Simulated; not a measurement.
# Ni8Ti6, a composed functional: a self-consistent calculation at fixed positions

Program: an electronic-structure code (development build), plane waves with its own PAW datasets. The cell is disordered. It was generated, and needn't be a real material.

## Input

Lengths are in Å, energies in eV and positions fractional. Keys for the starting density, mixing and convergence are left out.

```yaml
crystal:
  lattice:
    - [5.555636, 1.24025, 0.756217]
    - [-0.669143, 4.958689, 0.59459]
    - [0.134217, -0.005176, 6.806592]
  atoms:
    - { symbol: Ni, position: [0.774039, 0.390471, 0.391784] }
    - { symbol: Ni, position: [0.683744, 0.660399, 0.121882] }
    - { symbol: Ni, position: [0.103448, 0.129178, 0.342172] }
    - { symbol: Ni, position: [0.867804, 0.811848, 0.344401] }
    - { symbol: Ni, position: [0.369304, 0.045652, 0.856192] }
    - { symbol: Ni, position: [0.468702, 0.0718, 0.186358] }
    - { symbol: Ni, position: [0.255597, 0.721671, 0.263353] }
    - { symbol: Ni, position: [0.031152, 0.78468, 0.968014] }
    - { symbol: Ti, position: [0.599893, 0.686039, 0.641004] }
    - { symbol: Ti, position: [0.380468, 0.477874, 0.976478] }
    - { symbol: Ti, position: [0.370183, 0.310449, 0.523702] }
    - { symbol: Ti, position: [0.86256, 0.211487, 0.070863] }
    - { symbol: Ti, position: [0.143006, 0.772634, 0.613405] }
    - { symbol: Ti, position: [0.780046, 0.120943, 0.713552] }
kpoints:
  mp_grid: { grid: [3, 4, 3], shift: [0.0, 0.0, 0.0] }
magnetization:
  spin_polarized: false
scf:
  occupations: { method: fermi_dirac, width: 0.0101 }
  lower_state_search: "off"
hamiltonian:
  pseudopotentials: { kind: paw }
  xc: { exchange: { pbe: 0.57, slater: 0.43 }, correlation: pbe }
basis:
  ecutwfc: 420
```

## Result

- Free energy: -61193.7029 eV per cell, -4370.9788 eV per atom (its zero depends on the PAW datasets)
- Energy extrapolated to zero smearing: -61193.6999 eV per cell
- Valence electrons: 216
- k-points at the start of the run: 19
- Spin: not polarised

Electrons near each atom are the smooth valence density's integral over a sphere (radii in Å: Ni 1.38, Ti 1.40). The spheres may overlap, only waves up to 11 Å⁻¹ are summed, and the values aren't ionic charges.

| Atom | Electrons |
|---|---|
| Ni 1 | 18.24 |
| Ni 2 | 18.12 |
| Ni 3 | 18.33 |
| Ni 4 | 18.29 |
| Ni 5 | 17.85 |
| Ni 6 | 18.06 |
| Ni 7 | 18.14 |
| Ni 8 | 18.01 |
| Ti 9 | 11.15 |
| Ti 10 | 11.15 |
| Ti 11 | 11.08 |
| Ti 12 | 11.16 |
| Ti 13 | 11.17 |
| Ti 14 | 11.04 |

Long-wave Fourier components of the smooth valence density, as its integral over the cell times exp(-iG·r), in electrons:

| h k l | d, Å | Re | Im |
|---|---|---|---|
| 0 0 1 | 6.696 | 4.88 | -42.0 |
| 1 0 0 | 5.657 | 0.37 | 0.01 |
| 0 1 0 | 4.988 | 20.4 | 18.7 |
| 1 0 1 | 4.656 | -2.47 | -18.2 |
| 0 1 1 | 4.210 | 14.7 | 15.3 |
| 1 0 -1 | 4.049 | -20.5 | 5.31 |
| 1 1 0 | 3.907 | 10.2 | -2.99 |
| 0 1 -1 | 3.819 | 2.22 | 8.48 |
| 1 1 1 | 3.668 | -22.4 | 9.50 |
| 1 -1 0 | 3.595 | 6.21 | -34.7 |
| 0 0 2 | 3.348 | -9.28 | 12.4 |
| 1 -1 1 | 3.189 | -12.5 | -9.80 |
| 1 -1 -1 | 3.146 | -2.86 | 0.01 |
| 1 1 -1 | 3.142 | 4.54 | 6.39 |

This state isn't known to be the ground state.
